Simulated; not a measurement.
# F12Ta2AgP, PBE: a self-consistent calculation at fixed positions

Program: an electronic-structure code (development build), plane waves with its own PAW datasets. The cell is a crystal's, with a point defect. It was generated, and needn't be a real material.

## Input

Lengths are in Å, energies in eV and positions fractional. Keys for the starting density, mixing and convergence are left out.

```yaml
crystal:
  lattice:
    - [8.913221, -0.16152, -0.0394]
    - [-1.39389, 2.938109, 4.675669]
    - [-0.110122, -2.6525, 4.687605]
  atoms:
    - { symbol: F, position: [0.132044, 0.715932, 0.253797] }
    - { symbol: F, position: [0.870145, 0.257656, 0.780055] }
    - { symbol: F, position: [0.207973, 0.291634, 0.634746] }
    - { symbol: F, position: [0.797975, 0.71434, 0.376018] }
    - { symbol: F, position: [0.439297, 0.732411, 0.274] }
    - { symbol: F, position: [0.562405, 0.265806, 0.715238] }
    - { symbol: F, position: [0.364589, 0.265754, 0.206063] }
    - { symbol: F, position: [0.62668, 0.727868, 0.802299] }
    - { symbol: F, position: [0.07947, 0.24689, 0.193158] }
    - { symbol: F, position: [0.911726, 0.743472, 0.817597] }
    - { symbol: Ta, position: [0.27459, 0.504672, 0.237458] }
    - { symbol: Ta, position: [0.732562, 0.490026, 0.771205] }
    - { symbol: F, position: [0.267233, 0.728373, 0.822513] }
    - { symbol: F, position: [0.719402, 0.264895, 0.174213] }
    - { symbol: Ag, position: [0.002005, 0.00719, 0.005124] }
    - { symbol: P, position: [0.094946, 0.603563, 0.712568] }
kpoints:
  mp_grid: { grid: [2, 4, 4], shift: [0.5, 0.0, 0.0] }
magnetization:
  spin_polarized: false
scf:
  occupations: { method: gaussian, width: 0.0212 }
  lower_state_search: "off"
hamiltonian:
  pseudopotentials: { kind: paw }
  xc: pbe
total_charge: 1
basis:
  ecutwfc: 420
```

## Result

- Free energy: -37920.1456 eV per cell, -2370.0091 eV per atom (its zero depends on the PAW datasets)
- Energy extrapolated to zero smearing: -37920.1432 eV per cell
- Valence electrons: 133
- k-points at the start of the run: 16
- Spin: not polarised

Electrons near each atom are the smooth valence density's integral over a sphere (radii in Å: F 0.96, Ta 1.40, Ag 1.40, P 1.39). The spheres may overlap, only waves up to 11 Å⁻¹ are summed, and the values aren't ionic charges.

| Atom | Electrons |
|---|---|
| F 1 | 6.74 |
| F 2 | 6.76 |
| F 3 | 6.73 |
| F 4 | 6.73 |
| F 5 | 6.76 |
| F 6 | 6.74 |
| F 7 | 6.73 |
| F 8 | 6.70 |
| F 9 | 6.74 |
| F 10 | 6.75 |
| Ta 11 | 12.28 |
| Ta 12 | 12.08 |
| F 13 | 6.78 |
| F 14 | 6.69 |
| Ag 15 | 18.23 |
| P 16 | 4.48 |

Long-wave Fourier components of the smooth valence density, as its integral over the cell times exp(-iG·r), in electrons:

| h k l | d, Å | Re | Im |
|---|---|---|---|
| 1 0 0 | 8.549 | 19.2 | -2.28 |
| 1 -1 0 | 4.836 | 16.0 | 1.04 |
| 0 1 0 | 4.835 | -14.0 | 0.35 |
| 0 0 1 | 4.733 | 21.2 | 2.04 |
| 0 1 1 | 4.679 | 13.3 | -4.65 |
| 1 -1 -1 | 4.397 | -8.98 | 4.41 |
| 1 0 1 | 4.373 | -8.41 | 3.76 |
| 2 0 0 | 4.275 | -9.36 | -2.79 |
| 1 0 -1 | 3.941 | 38.1 | -0.11 |
| 1 1 1 | 3.863 | 35.7 | -4.37 |
| 2 -1 0 | 3.777 | 35.6 | 1.46 |
| 1 1 0 | 3.775 | 15.7 | 2.32 |
| 2 -1 -1 | 3.428 | 21.1 | 1.93 |
| 2 0 1 | 3.385 | 19.3 | 0.50 |

This state isn't known to be the ground state.
